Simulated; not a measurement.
# N2, a composed functional: a self-consistent calculation at fixed positions

Program: an electronic-structure code (development build), plane waves with its own PAW datasets. The system is an isolated atom, molecule or cluster in a periodic box.

## Input

Lengths are in Å, energies in eV and positions fractional. Keys for the starting density, mixing and convergence are left out.

```yaml
crystal:
  lattice:
    - [11.681012, 0.0, 0.0]
    - [0.0, 9.665812, 0.0]
    - [0.0, 0.0, 9.940156]
  atoms:
    - { symbol: "N", position: [0.927991, 0.849831, 0.6692] }
    - { symbol: "N", position: [0.874954, 0.726493, 0.668371] }
kpoints:
  mp_grid: { grid: [1, 1, 1], shift: [0.0, 0.0, 0.0] }
magnetization:
  spin_polarized: false
scf:
  occupations: { method: fermi_dirac }
  lower_state_search: "off"
hamiltonian:
  pseudopotentials: { kind: paw }
  xc: { exchange: { rpbe: 0.44, pbe: 0.56 }, correlation: pbe }
basis:
  ecutwfc: 420
```

## Result

- Free energy: -767.1970 eV per cell, -383.5985 eV per atom (its zero depends on the PAW datasets)
- Energy extrapolated to zero smearing: -767.1970 eV per cell
- Valence electrons: 10
- k-points at the start of the run: 1
- Spin: not polarised

Electrons near each atom are the smooth valence density's integral over a sphere (radii in Å: N 1.02). The spheres may overlap, only waves up to 11 Å⁻¹ are summed, and the values aren't ionic charges.

| Atom | Electrons |
|---|---|
| N 1 | 4.74 |
| N 2 | 4.74 |

Long-wave Fourier components of the smooth valence density, as its integral over the cell times exp(-iG·r), in electrons:

| h k l | d, Å | Re | Im |
|---|---|---|---|
| 1 0 0 | 11.681 | 7.77 | 5.54 |
| 0 0 1 | 9.940 | -4.67 | 8.35 |
| 0 1 0 | 9.666 | 2.09 | 8.55 |
| 1 0 1 | 7.570 | -8.25 | 3.90 |
| 1 0 -1 | 7.570 | 0.99 | -9.08 |
| 1 1 0 | 7.447 | -2.89 | 7.26 |
| 1 -1 0 | 7.447 | 6.82 | -5.89 |
| 0 1 1 | 6.930 | -8.12 | -2.25 |
| 0 1 -1 | 6.930 | 6.18 | -5.75 |
| 1 1 1 | 5.960 | -4.70 | -5.80 |
| 1 1 -1 | 5.960 | 7.43 | -0.98 |
| 1 -1 1 | 5.960 | 1.73 | 8.46 |
| 1 -1 -1 | 5.960 | -8.10 | -2.95 |
| 2 0 0 | 5.840 | 2.71 | 7.85 |

This state isn't known to be the ground state.
